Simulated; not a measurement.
# Ge2Ru2YbGa3PbO, a composed functional +U: a self-consistent calculation at fixed positions

Program: an electronic-structure code (development build), plane waves with its own PAW datasets. The cell is a stack of two films. It was generated, and needn't be a real material.

## Input

Lengths are in Å, energies in eV and positions fractional. Keys for the starting density, mixing and convergence are left out.

```yaml
crystal:
  lattice:
    - [5.166189, -0.007557, -0.001451]
    - [0.77996, 4.245826, 0.005429]
    - [-0.002626, 0.012435, 9.356428]
  atoms:
    - { symbol: Ge, position: [0.244706, 0.074688, 0.225152], spin: 0.0 }
    - { symbol: Ge, position: [0.805812, 0.31153, 0.324692], spin: 0.0 }
    - { symbol: Ru, position: [0.463896, 0.451931, 0.165461], spin: 2.0 }
    - { symbol: Ru, position: [0.595206, 0.87917, 0.390386], spin: 2.0 }
    - { symbol: Yb, position: [0.879518, 0.702164, 0.055769], spin: 1.0 }
    - { symbol: Ga, position: [0.720208, 0.305491, 0.830844], spin: 0.0 }
    - { symbol: Ga, position: [0.796868, 0.751074, 0.60758], spin: 0.0 }
    - { symbol: Ga, position: [0.267459, 0.77243, 0.831746], spin: 0.0 }
    - { symbol: Pb, position: [0.247159, 0.256803, 0.596773], spin: 0.0 }
    - { symbol: O, position: [0.754529, 0.758809, 0.853783], spin: 0.0 }
kpoints:
  mp_grid: { grid: [4, 4, 2], shift: [0.0, 0.5, 0.0] }
magnetization:
  spin_polarized: true
scf:
  occupations: { method: gaussian, width: 0.2059 }
hamiltonian:
  pseudopotentials: { kind: paw }
  xc:
    exchange: { pbe: { weight: 1.0, kappa: 0.906, mu: 0.2212 } }
    correlation: lda
  hubbard:
    projectors: all-electron-ortho-atomic
    sites:
      - { species: Ru, l: d, u_eff: 2.53 }
      - { species: Yb, l: f, u_eff: 3.67 }
      - { species: O, l: p, u_eff: 6.05 }
total_charge: -2
basis:
  ecutwfc: 420
```

## Result

- Free energy: -58420.6632 eV per cell, -5842.0663 eV per atom (its zero depends on the PAW datasets)
- Energy extrapolated to zero smearing: -58420.6079 eV per cell
- Valence electrons: 145
- k-points at the start of the run: 16
- Spin: collinear, with every site's spin moment under 0.01 μB

Electrons near each atom are the smooth valence density's integral over a sphere (radii in Å: Ge 1.40, Ru 1.40, Yb 1.40, Ga 1.40, Pb 1.40, O 0.95). The spheres may overlap, only waves up to 11 Å⁻¹ are summed, and the values aren't ionic charges.

| Atom | Electrons |
|---|---|
| Ge 1 | 13.46 |
| Ge 2 | 13.41 |
| Ru 3 | 15.52 |
| Ru 4 | 15.51 |
| Yb 5 | 22.50 |
| Ga 6 | 12.09 |
| Ga 7 | 12.13 |
| Ga 8 | 11.87 |
| Pb 9 | 12.12 |
| O 10 | 5.88 |

Long-wave Fourier components of the smooth valence density, as its integral over the cell times exp(-iG·r), in electrons:

| h k l | d, Å | Re | Im |
|---|---|---|---|
| 0 0 1 | 9.356 | 8.83 | -14.3 |
| 1 0 0 | 5.082 | -4.36 | 23.0 |
| 0 0 2 | 4.678 | -13.4 | -2.30 |
| 1 0 -1 | 4.468 | 9.25 | -5.41 |
| 1 0 1 | 4.464 | 9.82 | 10.4 |
| 0 1 0 | 4.247 | -4.94 | 14.1 |
| 0 1 1 | 3.871 | -25.9 | 14.1 |
| 0 1 -1 | 3.863 | -3.55 | 17.1 |
| 1 1 0 | 3.591 | -17.6 | -4.34 |
| 1 0 -2 | 3.444 | 28.0 | 24.0 |
| 1 0 2 | 3.440 | -1.97 | 3.35 |
| 1 1 1 | 3.354 | 7.08 | 13.4 |
| 1 1 -1 | 3.351 | 22.3 | 6.20 |
| 0 1 2 | 3.149 | 0.61 | 35.3 |

This state isn't known to be the ground state.
